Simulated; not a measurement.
# C4H6, PBE: a self-consistent calculation at fixed positions

Program: an electronic-structure code (development build), plane waves with its own PAW datasets. The cell matches entry 2101248 of the Crystallography Open Database, at 1.044 times its volume per atom.

## Input

Lengths are in Å, energies in eV and positions fractional. Keys for the starting density, mixing and convergence are left out.

```yaml
crystal:
  lattice:
    - [3.631685, 3.27475, 0.0]
    - [3.631685, -3.27475, 0.0]
    - [0.793302, 0.0, -4.06094]
  atoms:
    - { symbol: C, position: [0.0787, 0.0787, 0.9161] }
    - { symbol: C, position: [0.9213, 0.9213, 0.0839] }
    - { symbol: C, position: [0.2732, 0.2732, 0.719] }
    - { symbol: C, position: [0.7268, 0.7268, 0.281] }
    - { symbol: H, position: [0.27, 0.27, 0.4525] }
    - { symbol: H, position: [0.73, 0.73, 0.5475] }
    - { symbol: H, position: [0.4854, 0.217, 0.7719] }
    - { symbol: H, position: [0.783, 0.5146, 0.2281] }
    - { symbol: H, position: [0.5146, 0.783, 0.2281] }
    - { symbol: H, position: [0.217, 0.4854, 0.7719] }
kpoints:
  mp_grid: { grid: [4, 4, 5], shift: [0.5, 0.5, 0.5] }
magnetization:
  spin_polarized: false
scf:
  occupations: { method: fermi_dirac }
  lower_state_search: "off"
hamiltonian:
  pseudopotentials: { kind: paw }
  xc: pbe
basis:
  ecutwfc: 420
```

## Result

- Free energy: -1098.4650 eV per cell, -109.8465 eV per atom (its zero depends on the PAW datasets)
- Energy extrapolated to zero smearing: -1098.4650 eV per cell
- Valence electrons: 22
- k-points at the start of the run: 26
- Spin: not polarised

Electrons near each atom are the smooth valence density's integral over a sphere (radii in Å: C 1.06, H 0.66). The spheres may overlap, only waves up to 11 Å⁻¹ are summed, and the values aren't ionic charges.

| Atom | Electrons |
|---|---|
| C 1 | 4.54 |
| C 2 | 4.54 |
| C 3 | 4.63 |
| C 4 | 4.63 |
| H 5 | 0.85 |
| H 6 | 0.85 |
| H 7 | 0.87 |
| H 8 | 0.87 |
| H 9 | 0.87 |
| H 10 | 0.87 |

Long-wave Fourier components of the smooth valence density, as its integral over the cell times exp(-iG·r), in electrons:

| h k l | d, Å | Re | Im |
|---|---|---|---|
| 0 1 0 | 4.823 | 3.29 | 0.00 |
| 1 0 0 | 4.823 | 3.29 | 0.00 |
| 0 0 1 | 4.061 | 2.89 | 0.00 |
| 1 1 0 | 3.564 | -4.36 | 0.00 |
| 0 1 1 | 3.326 | 11.5 | 0.00 |
| 1 0 1 | 3.326 | 11.5 | 0.00 |
| 1 -1 0 | 3.275 | 11.3 | 0.00 |
| 1 1 1 | 2.977 | 2.40 | 0.00 |
| 0 1 -1 | 2.925 | -2.88 | 0.00 |
| 1 0 -1 | 2.925 | -2.88 | 0.00 |
| 1 -1 1 | 2.549 | 1.40 | 0.00 |
| 1 -1 -1 | 2.549 | 1.40 | 0.00 |
| 1 1 -1 | 2.456 | 5.31 | 0.00 |
| 0 2 0 | 2.412 | -2.36 | 0.00 |

This state isn't known to be the ground state.
